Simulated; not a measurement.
# Hg2Se4Al2, r2SCAN: a self-consistent calculation at fixed positions

Program: an electronic-structure code (development build), plane waves with its own PAW datasets. The cell is a known structure type with other elements put in, then strained and with its atoms displaced. It was generated, and needn't be a real material.

## Input

Lengths are in Å, energies in eV and positions fractional. Keys for the starting density, mixing and convergence are left out.

```yaml
crystal:
  lattice:
    - [-0.045773, 6.252396, 0.021986]
    - [6.081676, -0.045773, 0.018281]
    - [3.001454, 3.08347, -5.588446]
  atoms:
    - { symbol: Hg, position: [0.955002, 0.042101, 0.990268] }
    - { symbol: Hg, position: [0.748307, 0.271042, 0.489366] }
    - { symbol: Se, position: [0.375885, 0.401597, 0.765584] }
    - { symbol: Se, position: [0.558051, 0.081913, 0.21252] }
    - { symbol: Se, position: [0.871188, 0.866017, 0.73536] }
    - { symbol: Se, position: [0.163712, 0.617568, 0.273159] }
    - { symbol: Al, position: [0.473095, 0.506844, 0.030177] }
    - { symbol: Al, position: [0.271216, 0.668813, 0.489232] }
kpoints:
  mp_grid: { grid: [4, 4, 3], shift: [0.5, 0.0, 0.5] }
magnetization:
  spin_polarized: false
scf:
  occupations: { method: cold, width: 0.0374 }
  lower_state_search: "off"
hamiltonian:
  pseudopotentials: { kind: paw }
  xc: r2scan
basis:
  ecutwfc: 500
```

## Result

- Free energy: -50650.1841 eV per cell, -6331.2730 eV per atom (its zero depends on the PAW datasets)
- Energy extrapolated to zero smearing: -50650.1838 eV per cell
- Valence electrons: 110
- k-points at the start of the run: 24
- Spin: not polarised

Electrons near each atom are the smooth valence density's integral over a sphere (radii in Å: Hg 1.40, Se 1.40, Al 1.40). The spheres may overlap, only waves up to 11 Å⁻¹ are summed, and the values aren't ionic charges.

| Atom | Electrons |
|---|---|
| Hg 1 | 18.66 |
| Hg 2 | 18.64 |
| Se 3 | 15.17 |
| Se 4 | 15.24 |
| Se 5 | 14.98 |
| Se 6 | 15.41 |
| Al 7 | 2.05 |
| Al 8 | 2.54 |

Long-wave Fourier components of the smooth valence density, as its integral over the cell times exp(-iG·r), in electrons:

| h k l | d, Å | Re | Im |
|---|---|---|---|
| 0 0 1 | 5.608 | 1.24 | -0.21 |
| 1 0 0 | 5.477 | 8.12 | 13.2 |
| 1 0 1 | 5.444 | 2.52 | -3.27 |
| 0 1 0 | 5.359 | 11.5 | -14.9 |
| 0 1 1 | 5.332 | 19.6 | 4.20 |
| 1 -1 0 | 4.392 | -1.59 | 10.4 |
| 1 1 1 | 4.327 | -5.36 | 8.74 |
| 1 -1 -1 | 3.459 | 26.2 | -39.6 |
| 1 -1 1 | 3.457 | 25.4 | 55.9 |
| 1 1 0 | 3.441 | 24.8 | 43.1 |
| 1 1 2 | 3.411 | 32.6 | -35.1 |
| 1 0 -1 | 3.219 | 12.9 | -13.4 |
| 1 0 2 | 3.199 | 21.4 | 26.9 |
| 0 1 -1 | 3.194 | 16.5 | 7.32 |

This state isn't known to be the ground state.
